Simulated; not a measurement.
# MnFe2Si, PBEsol +U with spin-orbit coupling: a self-consistent calculation at fixed positions

Program: an electronic-structure code (development build), plane waves with its own PAW datasets. The cell is strained, with displaced atoms. It was generated, and needn't be a real material.

## Input

Lengths are in Å, energies in eV and positions fractional. Keys for the starting density, mixing and convergence are left out.

```yaml
crystal:
  lattice:
    - [-0.036903, 2.763931, 2.817065]
    - [2.795091, -0.011342, 2.791504]
    - [2.824934, 2.768212, -0.041185]
  atoms:
    - { symbol: Mn, position: [0.97401, 0.983953, 0.044231], spin: 4.5, spin_axis: [0.7142, 0.69986, -0.01041] }
    - { symbol: Fe, position: [0.270581, 0.242632, 0.254982], spin: -4, spin_axis: [0.7142, 0.69986, -0.01041] }
    - { symbol: Fe, position: [0.71937, 0.761994, 0.744968], spin: 4, spin_axis: [0.7142, 0.69986, -0.01041] }
    - { symbol: Si, position: [0.528694, 0.497756, 0.43344] }
kpoints:
  mp_grid: { grid: [6, 6, 6], shift: [0.0, 0.0, 0.5] }
magnetization:
  noncollinear: true
  spin_orbit: true
scf:
  occupations: { method: fermi_dirac }
hamiltonian:
  pseudopotentials: { kind: paw_fr }
  xc: pbesol
  hubbard:
    projectors: all-electron-ortho-atomic
    sites:
      - { species: Fe, l: d, u_eff: 1.03 }
      - { species: Mn, l: d, u_eff: 2.69 }
basis:
  ecutwfc: 420
```

## Result

- Free energy: -13385.5895 eV per cell, -3346.3974 eV per atom (its zero depends on the PAW datasets)
- Energy extrapolated to zero smearing: -13385.5397 eV per cell
- Valence electrons: 51
- k-points at the start of the run: 216
- Spin: spinor wavefunctions
- Total spin moment of the cell: about (0.2, 2.8, -1.2) μB

Electrons near each atom are the smooth valence density's integral over a sphere (radii in Å: Mn 1.40, Fe 1.40, Si 1.40). The spheres may overlap, only waves up to 11 Å⁻¹ are summed, and the values aren't ionic charges. The spin moments are the program's own, under a smooth weight round each atom that overlaps its neighbours', so an atom can show some of a neighbour's spin and they needn't add up to the total.

| Atom | Electrons | Spin moment (x, y, z), μB |
|---|---|---|
| Mn 1 | 15.06 | 0.21, 2.84, -1.21 |
| Fe 2 | 16.39 | -0.01, -0.06, 0.03 |
| Fe 3 | 16.37 | 0.00, -0.07, 0.03 |
| Si 4 | 4.08 | 0.00, 0.00, 0.00 |

Eigenvalues of the Hubbard occupation matrices (spin and orbital together):

- Mn 1 3d: 0.11 0.11 0.28 0.29 0.33 0.85 0.88 0.89 0.98 0.98
- Fe 2 3d: 0.56 0.57 0.65 0.67 0.69 0.72 0.76 0.83 0.83 0.84
- Fe 3 3d: 0.56 0.57 0.65 0.65 0.71 0.72 0.75 0.83 0.84 0.84

Long-wave Fourier components of the smooth valence density, as the integral over the cell of the density times exp(-iG·r), in electrons:

| h k l | d, Å | Re | Im |
|---|---|---|---|
| 0 0 1 | 3.271 | 8.51 | -3.59 |
| 1 0 0 | 3.264 | 5.54 | 1.91 |
| 0 1 0 | 3.226 | 10.9 | 1.05 |
| 1 1 1 | 3.208 | 12.7 | -0.45 |
| 0 1 1 | 2.828 | -11.5 | -1.02 |
| 1 1 0 | 2.824 | -11.5 | 2.09 |
| 1 0 1 | 2.772 | -10.9 | -1.59 |
| 1 0 -1 | 2.022 | 23.6 | 3.71 |
| 0 1 -1 | 1.984 | 23.4 | 2.49 |
| 1 -1 0 | 1.982 | 23.5 | 1.20 |
| 1 1 2 | 1.977 | 23.3 | -1.84 |
| 1 2 1 | 1.975 | 23.8 | 0.68 |
| 2 1 1 | 1.973 | 23.0 | 1.87 |
| 1 1 -1 | 1.714 | 4.53 | 3.11 |

This state isn't known to be the ground state.
